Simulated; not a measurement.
# Eu4, PBE: a self-consistent calculation at fixed positions

Program: an electronic-structure code (development build), plane waves with its own PAW datasets. The cell is strained, with displaced atoms. It was generated, and needn't be a real material.

## Input

Lengths are in Å, energies in eV and positions fractional. Keys for the starting density, mixing and convergence are left out.

```yaml
crystal:
  lattice:
    - [-2.271652, 6.939429, 2.376619]
    - [2.392091, 2.359943, 7.109895]
    - [2.276374, 2.292104, -2.30878]
  atoms:
    - { symbol: Eu, position: [0.041633, 0.952448, 0.938134] }
    - { symbol: Eu, position: [0.49755, 0.497454, 0.987377] }
    - { symbol: Eu, position: [0.475363, 0.99101, 0.484652] }
    - { symbol: Eu, position: [0.023247, 0.490371, 0.509667] }
kpoints:
  mp_grid: { grid: [3, 3, 5], shift: [0.5, 0.5, 0.5] }
magnetization:
  spin_polarized: false
scf:
  occupations: { method: fermi_dirac }
  lower_state_search: "off"
hamiltonian:
  pseudopotentials: { kind: paw }
  xc: pbe
basis:
  ecutwfc: 420
```

## Result

- Free energy: -35037.7461 eV per cell, -8759.4365 eV per atom (its zero depends on the PAW datasets)
- Energy extrapolated to zero smearing: -35035.8948 eV per cell
- Valence electrons: 68
- k-points at the start of the run: 23
- Spin: not polarised

Electrons near each atom are the smooth valence density's integral over a sphere (radii in Å: Eu 1.40). The spheres may overlap, only waves up to 11 Å⁻¹ are summed, and the values aren't ionic charges.

| Atom | Electrons |
|---|---|
| Eu 1 | 14.66 |
| Eu 2 | 14.65 |
| Eu 3 | 14.65 |
| Eu 4 | 14.65 |

Long-wave Fourier components of the smooth valence density, as its integral over the cell times exp(-iG·r), in electrons:

| h k l | d, Å | Re | Im |
|---|---|---|---|
| 0 1 0 | 6.669 | -0.65 | 4.08 |
| 1 1 0 | 6.640 | 0.37 | -0.83 |
| 1 0 0 | 6.519 | -0.48 | -8.49 |
| 1 2 0 | 3.869 | -0.23 | -0.09 |
| 1 -1 0 | 3.797 | -1.47 | -4.85 |
| 2 1 0 | 3.781 | -0.74 | 3.62 |
| 0 1 -1 | 3.768 | -0.09 | 1.52 |
| 1 0 1 | 3.748 | -0.15 | 5.50 |
| 0 0 1 | 3.738 | -0.81 | 4.78 |
| 0 2 0 | 3.334 | 39.8 | 8.65 |
| 2 2 0 | 3.320 | 40.5 | 3.92 |
| 1 -1 1 | 3.272 | 40.5 | -1.68 |
| 1 1 1 | 3.262 | 39.6 | 7.00 |
| 2 0 0 | 3.259 | 38.8 | -4.64 |

This state isn't known to be the ground state.
